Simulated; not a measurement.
# Na8F7, PBE: a self-consistent calculation at fixed positions

Program: an electronic-structure code (development build), plane waves with its own PAW datasets. The cell is a crystal's, with a point defect. It was generated, and needn't be a real material.

## Input

Lengths are in Å, energies in eV and positions fractional. Keys for the starting density, mixing and convergence are left out.

```yaml
crystal:
  lattice:
    - [0.0, 4.69419064, 4.69419064]
    - [4.69419064, 0.0, 4.69419064]
    - [4.69419064, 4.69419064, 0.0]
  atoms:
    - { symbol: Na, position: [0.0, 0.0, 0.0] }
    - { symbol: Na, position: [0.0, 0.0, 0.5], spin: 0.1667 }
    - { symbol: Na, position: [0.0, 0.5, 0.0], spin: 0.1667 }
    - { symbol: Na, position: [0.0, 0.5, 0.5], spin: 0.1667 }
    - { symbol: Na, position: [0.5, 0.0, 0.0], spin: 0.1667 }
    - { symbol: Na, position: [0.5, 0.0, 0.5], spin: 0.1667 }
    - { symbol: Na, position: [0.5, 0.5, 0.0], spin: 0.1667 }
    - { symbol: Na, position: [0.5, 0.5, 0.5] }
    - { symbol: F, position: [0.25, 0.25, 0.25] }
    - { symbol: F, position: [0.25, 0.25, 0.75] }
    - { symbol: F, position: [0.25, 0.75, 0.25] }
    - { symbol: F, position: [0.25, 0.75, 0.75] }
    - { symbol: F, position: [0.75, 0.25, 0.25] }
    - { symbol: F, position: [0.75, 0.25, 0.75] }
    - { symbol: F, position: [0.75, 0.75, 0.25] }
kpoints:
  mp_grid: { grid: [4, 4, 4], shift: [0.0, 0.0, 0.0] }
magnetization:
  spin_polarized: true
scf:
  occupations: { method: fermi_dirac, width: 0.0349 }
hamiltonian:
  pseudopotentials: { kind: paw }
  xc: pbe
basis:
  ecutwfc: 420
```

## Result

- Free energy: -17567.4190 eV per cell, -1171.1613 eV per atom (its zero depends on the PAW datasets)
- Energy extrapolated to zero smearing: -17567.4179 eV per cell
- Valence electrons: 121
- k-points at the start of the run: 8
- Spin: collinear
- Total spin moment of the cell: about -1.0 μB

Electrons near each atom are the smooth valence density's integral over a sphere (radii in Å: Na 1.40, F 0.96). The spheres may overlap, only waves up to 11 Å⁻¹ are summed, and the values aren't ionic charges. The spin moments are the program's own, from other spheres that don't overlap.

| Atom | Electrons | Spin moment, μB |
|---|---|---|
| Na 1 | 8.41 | 0.00 |
| Na 2 | 8.39 | -0.02 |
| Na 3 | 8.39 | -0.02 |
| Na 4 | 8.39 | -0.02 |
| Na 5 | 8.39 | -0.02 |
| Na 6 | 8.39 | -0.02 |
| Na 7 | 8.39 | -0.02 |
| Na 8 | 8.41 | 0.00 |
| F 9 | 6.72 | 0.00 |
| F 10 | 6.71 | -0.01 |
| F 11 | 6.71 | -0.01 |
| F 12 | 6.71 | -0.01 |
| F 13 | 6.71 | -0.01 |
| F 14 | 6.71 | -0.01 |
| F 15 | 6.71 | -0.01 |

Long-wave Fourier components of the smooth valence density, as its integral over the cell times exp(-iG·r), in electrons:

| h k l | d, Å | Re | Im |
|---|---|---|---|
| 0 0 1 | 5.420 | 0.00 | -6.55 |
| 0 1 0 | 5.420 | 0.00 | -6.55 |
| 1 0 0 | 5.420 | 0.00 | -6.55 |
| 1 1 1 | 5.420 | 0.00 | 6.55 |
| 0 1 1 | 4.694 | 6.40 | 0.00 |
| 1 0 1 | 4.694 | 6.40 | 0.00 |
| 1 1 0 | 4.694 | 6.40 | 0.00 |
| 0 1 -1 | 3.319 | -5.75 | 0.00 |
| 1 0 -1 | 3.319 | -5.75 | 0.00 |
| 1 1 2 | 3.319 | -5.75 | 0.00 |
| 1 2 1 | 3.319 | -5.75 | 0.00 |
| 1 -1 0 | 3.319 | -5.75 | 0.00 |
| 2 1 1 | 3.319 | -5.75 | 0.00 |
| 0 1 2 | 2.831 | 0.00 | 5.33 |

This state isn't known to be the ground state.
